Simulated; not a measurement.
# Li8SbI3, PBE: a self-consistent calculation at fixed positions

Program: an electronic-structure code (development build), plane waves with its own PAW datasets. The cell is a known structure type with other elements put in, at an estimated volume. It was generated, and needn't be a real material.

## Input

Lengths are in Å, energies in eV and positions fractional. Keys for the starting density, mixing and convergence are left out.

```yaml
crystal:
  lattice:
    - [6.133411, 0.0, 0.0]
    - [0.901045, 6.087159, 0.0]
    - [0.841247, 0.069286, 6.686963]
  atoms:
    - { symbol: Li, position: [0.50023, 0.24321, 0.91687] }
    - { symbol: Li, position: [0.49977, 0.75679, 0.08313] }
    - { symbol: Li, position: [0.83411, 0.22296, 0.49312] }
    - { symbol: Li, position: [0.16589, 0.77704, 0.50688] }
    - { symbol: Li, position: [0.71984, 0.70372, 0.43366] }
    - { symbol: Li, position: [0.28016, 0.29628, 0.56634] }
    - { symbol: Sb, position: [0.0, 0.5, 0.5] }
    - { symbol: I, position: [0.0, 0.0, 0.0] }
    - { symbol: I, position: [0.65577, 0.2333, 0.16952] }
    - { symbol: I, position: [0.34423, 0.7667, 0.83048] }
    - { symbol: Li, position: [0.10925, 0.46646, 0.20112] }
    - { symbol: Li, position: [0.89075, 0.53354, 0.79888] }
kpoints:
  mp_grid: { grid: [3, 3, 3], shift: [0.5, 0.0, 0.5] }
magnetization:
  spin_polarized: false
scf:
  occupations: { method: gaussian, width: 0.0257 }
  lower_state_search: "off"
hamiltonian:
  pseudopotentials: { kind: paw }
  xc: pbe
basis:
  ecutwfc: 420
```

## Result

- Free energy: -30652.2341 eV per cell, -2554.3528 eV per atom (its zero depends on the PAW datasets)
- Energy extrapolated to zero smearing: -30652.2328 eV per cell
- Valence electrons: 90
- k-points at the start of the run: 14
- Spin: not polarised

Electrons near each atom are the smooth valence density's integral over a sphere (radii in Å: Li 1.40, Sb 1.40, I 1.40). The spheres may overlap, only waves up to 11 Å⁻¹ are summed, and the values aren't ionic charges.

| Atom | Electrons |
|---|---|
| Li 1 | 3.25 |
| Li 2 | 3.25 |
| Li 3 | 3.22 |
| Li 4 | 3.22 |
| Li 5 | 3.16 |
| Li 6 | 3.16 |
| Sb 7 | 13.95 |
| I 8 | 15.33 |
| I 9 | 15.35 |
| I 10 | 15.35 |
| Li 11 | 3.21 |
| Li 12 | 3.21 |

Long-wave Fourier components of the smooth valence density, as its integral over the cell times exp(-iG·r), in electrons:

| h k l | d, Å | Re | Im |
|---|---|---|---|
| 0 0 1 | 6.687 | 12.2 | 0.00 |
| 0 1 0 | 6.087 | -0.84 | 0.00 |
| 1 0 0 | 6.022 | 11.8 | 0.00 |
| 1 0 1 | 4.774 | 8.33 | 0.00 |
| 1 1 0 | 4.627 | 17.7 | 0.00 |
| 0 1 1 | 4.525 | 5.70 | 0.00 |
| 0 1 -1 | 4.478 | 45.3 | 0.00 |
| 1 0 -1 | 4.226 | -27.6 | 0.00 |
| 1 -1 0 | 4.002 | -22.5 | 0.00 |
| 1 1 1 | 4.000 | 43.6 | 0.00 |
| 1 1 -1 | 3.636 | 17.1 | 0.00 |
| 1 -1 1 | 3.553 | 5.97 | 0.00 |
| 0 0 2 | 3.344 | 14.4 | 0.00 |
| 1 -1 -1 | 3.327 | 14.4 | 0.00 |

This state isn't known to be the ground state.
